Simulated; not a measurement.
# SiAu2DyEu2Se2, a composed functional +U: a self-consistent calculation at fixed positions

Program: an electronic-structure code (development build), plane waves with its own PAW datasets. The cell is a stack of two films. It was generated, and needn't be a real material.

## Input

Lengths are in Å, energies in eV and positions fractional. Keys for the starting density, mixing and convergence are left out.

```yaml
crystal:
  lattice:
    - [4.570959, -0.00965, -0.017924]
    - [-2.277122, -3.953375, 0.000347]
    - [-0.047058, 0.026118, 12.00768]
  atoms:
    - { symbol: Si, position: [0.143885, 0.872142, 0.035007], spin: 0.0 }
    - { symbol: Au, position: [0.057114, 0.850159, 0.327614], spin: 0.0 }
    - { symbol: Au, position: [0.409557, 0.480883, 0.126964], spin: 0.0 }
    - { symbol: Dy, position: [0.767223, 0.266132, 0.220179], spin: 5.0 }
    - { symbol: Eu, position: [0.449814, 0.741714, 0.484171], spin: 7.0 }
    - { symbol: Eu, position: [0.070795, 0.097189, 0.734269], spin: 7.0 }
    - { symbol: Se, position: [0.653515, 0.365082, 0.603107], spin: 0.0 }
    - { symbol: Se, position: [0.34605, 0.734514, 0.892607], spin: 0.0 }
kpoints:
  mp_grid: { grid: [5, 5, 2], shift: [0.5, 0.5, 0.5] }
magnetization:
  spin_polarized: true
scf:
  occupations: { method: fermi_dirac }
hamiltonian:
  pseudopotentials: { kind: paw }
  xc: { exchange: r2scan, correlation: pbesol }
  hubbard:
    projectors: all-electron-ortho-atomic
    sites:
      - { species: Dy, l: f, u_eff: 5.83 }
      - { species: Eu, l: f, u_eff: 4.48 }
basis:
  ecutwfc: 500
```

## Result

- Free energy: -66181.1684 eV per cell, -8272.6460 eV per atom (its zero depends on the PAW datasets)
- Energy extrapolated to zero smearing: -66181.1179 eV per cell
- Valence electrons: 128
- k-points at the start of the run: 25
- Spin: collinear
- Total spin moment of the cell: about 19.8 μB

Electrons near each atom are the smooth valence density's integral over a sphere (radii in Å: Si 1.40, Au 1.40, Dy 1.40, Eu 1.40, Se 1.40). The spheres may overlap, only waves up to 11 Å⁻¹ are summed, and the values aren't ionic charges. The spin moments are the program's own, from other spheres that don't overlap.

| Atom | Electrons | Spin moment, μB |
|---|---|---|
| Si 1 | 3.25 | 0.00 |
| Au 2 | 17.99 | -0.01 |
| Au 3 | 17.99 | 0.00 |
| Dy 4 | 17.84 | 5.08 |
| Eu 5 | 14.94 | 6.88 |
| Eu 6 | 14.83 | 6.89 |
| Se 7 | 15.25 | -0.06 |
| Se 8 | 15.19 | -0.01 |

Long-wave Fourier components of the smooth valence density, as its integral over the cell times exp(-iG·r), in electrons:

| h k l | d, Å | Re | Im |
|---|---|---|---|
| 0 0 1 | 12.007 | -6.55 | -15.5 |
| 0 0 2 | 6.004 | -16.1 | -10.2 |
| 0 0 3 | 4.002 | -11.6 | 11.5 |
| 1 0 0 | 3.966 | -11.0 | -8.29 |
| 0 1 0 | 3.958 | -6.63 | 4.66 |
| 1 -1 0 | 3.951 | -2.47 | -0.21 |
| 1 0 -1 | 3.776 | -11.6 | -11.5 |
| 0 1 -1 | 3.764 | -8.02 | -9.36 |
| 1 -1 -1 | 3.758 | 7.16 | 7.63 |
| 1 0 1 | 3.756 | 5.99 | -15.7 |
| 0 1 1 | 3.754 | -6.53 | 5.94 |
| 1 -1 1 | 3.748 | -5.37 | 19.2 |
| 1 0 -2 | 3.323 | -49.2 | -24.6 |
| 0 1 -2 | 3.311 | 24.4 | 0.49 |

This state isn't known to be the ground state. An open f shell has many self-consistent states, and a run often ends in a higher one.
